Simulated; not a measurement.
# Ho2Sn6, PBE +U: a self-consistent calculation at fixed positions

Program: an electronic-structure code (development build), plane waves with its own PAW datasets. The cell matches entry 4343632 of the Crystallography Open Database, at 0.962 times its volume per atom.

## Input

Lengths are in Å, energies in eV and positions fractional. Keys for the starting density, mixing and convergence are left out.

```yaml
crystal:
  lattice:
    - [4.59362441, 0.0, 0.0]
    - [0.0, 9.18724883, 0.0]
    - [0.0, 0.0, 4.59362441]
  atoms:
    - { symbol: Ho, position: [0.0, 0.0, 0.0], spin: 4.0 }
    - { symbol: Ho, position: [0.0, 0.5, 0.0], spin: 4.0 }
    - { symbol: Sn, position: [0.0, 0.25, 0.5] }
    - { symbol: Sn, position: [0.0, 0.75, 0.5] }
    - { symbol: Sn, position: [0.5, 0.0, 0.5] }
    - { symbol: Sn, position: [0.5, 0.5, 0.5] }
    - { symbol: Sn, position: [0.5, 0.25, 0.0] }
    - { symbol: Sn, position: [0.5, 0.75, 0.0] }
kpoints:
  mp_grid: { grid: [4, 2, 4], shift: [0.5, 0.5, 0.5] }
magnetization:
  spin_polarized: true
scf:
  occupations: { method: fermi_dirac, width: 0.1113 }
hamiltonian:
  pseudopotentials: { kind: paw }
  xc: pbe
  hubbard:
    projectors: all-electron-ortho-atomic
    sites: [{ species: Ho, l: f, u_eff: 4.93 }]
basis:
  ecutwfc: 420
```

## Result

- Free energy: -58785.9934 eV per cell, -7348.2492 eV per atom (its zero depends on the PAW datasets)
- Energy extrapolated to zero smearing: -58785.9349 eV per cell
- Valence electrons: 126
- k-points at the start of the run: 16 (the crystal's symmetry wasn't imposed)
- Spin: collinear
- Total spin moment of the cell: about 6.3 μB

Electrons near each atom are the smooth valence density's integral over a sphere (radii in Å: Ho 1.40, Sn 1.40). The spheres may overlap, only waves up to 11 Å⁻¹ are summed, and the values aren't ionic charges. The spin moments are the program's own, from other spheres that don't overlap.

| Atom | Electrons | Spin moment, μB |
|---|---|---|
| Ho 1 | 19.07 | 3.14 |
| Ho 2 | 19.07 | 3.14 |
| Sn 3 | 12.28 | -0.01 |
| Sn 4 | 12.28 | -0.01 |
| Sn 5 | 12.28 | -0.01 |
| Sn 6 | 12.28 | -0.01 |
| Sn 7 | 12.28 | -0.01 |
| Sn 8 | 12.28 | -0.01 |

Long-wave Fourier components of the smooth valence density, as its integral over the cell times exp(-iG·r), in electrons:

| h k l | d, Å | Re | Im |
|---|---|---|---|
| 0 2 0 | 4.594 | 12.4 | 0.00 |
| 0 0 1 | 4.594 | 12.4 | 0.00 |
| 1 0 0 | 4.594 | 12.4 | 0.00 |
| 0 2 1 | 3.248 | 11.2 | 0.00 |
| 0 2 -1 | 3.248 | 11.2 | 0.00 |
| 1 2 0 | 3.248 | 11.2 | 0.00 |
| 1 -2 0 | 3.248 | 11.2 | 0.00 |
| 1 0 1 | 3.248 | 11.2 | 0.00 |
| 1 0 -1 | 3.248 | 11.2 | 0.00 |
| 1 2 1 | 2.652 | 68.4 | 0.00 |
| 1 2 -1 | 2.652 | 68.4 | 0.00 |
| 1 -2 1 | 2.652 | 68.4 | 0.00 |
| 1 -2 -1 | 2.652 | 68.4 | 0.00 |
| 0 4 0 | 2.297 | 59.1 | 0.00 |

This state isn't known to be the ground state. An open f shell has many self-consistent states, and a run often ends in a higher one.
